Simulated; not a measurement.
# OH2, B3LYP5: a self-consistent calculation at fixed positions

Program: an electronic-structure code (development build), plane waves with its own PAW datasets. The system is an isolated atom, molecule or cluster in a periodic box.

## Input

Lengths are in Å, energies in eV and positions fractional. Keys for the starting density, mixing and convergence are left out.

```yaml
crystal:
  lattice:
    - [10.826904, 0.0, 0.0]
    - [0.0, 10.91632, 0.0]
    - [0.0, 0.0, 11.233687]
  atoms:
    - { symbol: O, position: [0.500733081, 0.543448718, 0.517245227] }
    - { symbol: H, position: [0.539678193, 0.456551282, 0.5563469] }
    - { symbol: H, position: [0.460321807, 0.50084584, 0.4436531] }
kpoints:
  mp_grid: { grid: [1, 1, 1], shift: [0, 0, 0] }
magnetization:
  spin_polarized: false
scf:
  occupations: { method: fermi_dirac }
hamiltonian:
  pseudopotentials: { kind: paw }
  xc: b3lyp5
basis:
  ecutwfc: 420
```

## Result

- Free energy: -599.9035 eV per cell, -199.9678 eV per atom (its zero depends on the PAW datasets)
- Valence electrons: 8
- k-points at the start of the run: 1
- Spin: not polarised

Electrons near each atom are the smooth valence density's integral over a sphere (radii in Å: O 0.95, H 0.66). The spheres may overlap, only waves up to 11 Å⁻¹ are summed, and the values aren't ionic charges.

| Atom | Electrons |
|---|---|
| O 1 | 5.75 |
| H 2 | 0.73 |
| H 3 | 0.88 |

Long-wave Fourier components of the smooth valence density, as its integral over the cell times exp(-iG·r), in electrons:

| h k l | d, Å | Re | Im |
|---|---|---|---|
| 0 0 1 | 11.234 | -7.66 | 0.69 |
| 0 1 0 | 10.916 | -7.50 | 1.54 |
| 1 0 0 | 10.827 | -7.70 | 0.03 |
| 0 1 1 | 7.829 | 7.06 | -2.14 |
| 0 1 -1 | 7.829 | 7.30 | -0.85 |
| 1 0 1 | 7.796 | 7.29 | -0.70 |
| 1 0 -1 | 7.796 | 7.45 | 0.64 |
| 1 1 0 | 7.687 | 7.25 | -1.52 |
| 1 -1 0 | 7.687 | 7.20 | 1.47 |
| 1 1 1 | 6.344 | -6.74 | 2.11 |
| 1 1 -1 | 6.344 | -7.14 | 0.84 |
| 1 -1 1 | 6.344 | -6.94 | -0.82 |
| 1 -1 -1 | 6.344 | -6.85 | -2.03 |
| 0 0 2 | 5.617 | 6.72 | -1.26 |

This state isn't known to be the ground state.
